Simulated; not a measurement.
# Sr3GaF6, r2SCAN: a self-consistent calculation at fixed positions

Program: an electronic-structure code (development build), plane waves with its own PAW datasets. The cell is a known structure type with other elements put in, at an estimated volume. It was generated, and needn't be a real material.

## Input

Lengths are in Å, energies in eV and positions fractional. Keys for the starting density, mixing and convergence are left out.

```yaml
crystal:
  lattice:
    - [0.0, 4.161229, 4.161229]
    - [4.161229, 0.0, 4.161229]
    - [4.161229, 4.161229, 0.0]
  atoms:
    - { symbol: Sr, position: [0.25, 0.25, 0.25] }
    - { symbol: Sr, position: [0.75, 0.75, 0.75] }
    - { symbol: Sr, position: [0.0, 0.0, 0.0] }
    - { symbol: Ga, position: [0.5, 0.5, 0.5] }
    - { symbol: F, position: [0.7098, 0.2902, 0.2902] }
    - { symbol: F, position: [0.2902, 0.7098, 0.2902] }
    - { symbol: F, position: [0.2902, 0.7098, 0.7098] }
    - { symbol: F, position: [0.7098, 0.2902, 0.7098] }
    - { symbol: F, position: [0.2902, 0.2902, 0.7098] }
    - { symbol: F, position: [0.7098, 0.7098, 0.2902] }
kpoints:
  mp_grid: { grid: [4, 4, 4], shift: [0.0, 0.0, 0.0] }
magnetization:
  spin_polarized: false
scf:
  occupations: { method: fermi_dirac, width: 0.0158 }
  lower_state_search: "off"
hamiltonian:
  pseudopotentials: { kind: paw }
  xc: r2scan
basis:
  ecutwfc: 500
```

## Result

- Free energy: -19319.5662 eV per cell, -1931.9566 eV per atom (its zero depends on the PAW datasets)
- Energy extrapolated to zero smearing: -19319.5621 eV per cell
- Valence electrons: 85
- k-points at the start of the run: 8
- Spin: not polarised

Electrons near each atom are the smooth valence density's integral over a sphere (radii in Å: Sr 1.40, Ga 1.40, F 0.96). The spheres may overlap, only waves up to 11 Å⁻¹ are summed, and the values aren't ionic charges.

| Atom | Electrons |
|---|---|
| Sr 1 | 8.05 |
| Sr 2 | 8.05 |
| Sr 3 | 8.19 |
| Ga 4 | 15.72 |
| F 5 | 6.85 |
| F 6 | 6.85 |
| F 7 | 6.85 |
| F 8 | 6.85 |
| F 9 | 6.85 |
| F 10 | 6.85 |

Long-wave Fourier components of the smooth valence density, as its integral over the cell times exp(-iG·r), in electrons:

| h k l | d, Å | Re | Im |
|---|---|---|---|
| 0 0 1 | 4.805 | -13.4 | 0.00 |
| 0 1 0 | 4.805 | -13.4 | 0.00 |
| 1 0 0 | 4.805 | -13.4 | 0.00 |
| 1 1 1 | 4.805 | -13.4 | 0.00 |
| 0 1 1 | 4.161 | 17.9 | 0.00 |
| 1 0 1 | 4.161 | 17.9 | 0.00 |
| 1 1 0 | 4.161 | 17.9 | 0.00 |
| 1 2 1 | 2.942 | 14.2 | 0.00 |
| 2 1 1 | 2.942 | 14.2 | 0.00 |
| 0 1 -1 | 2.942 | 14.2 | 0.00 |
| 1 0 -1 | 2.942 | 14.2 | 0.00 |
| 1 1 2 | 2.942 | 14.2 | 0.00 |
| 1 -1 0 | 2.942 | 14.2 | 0.00 |
| 0 1 2 | 2.509 | -2.66 | 0.00 |

This state isn't known to be the ground state.
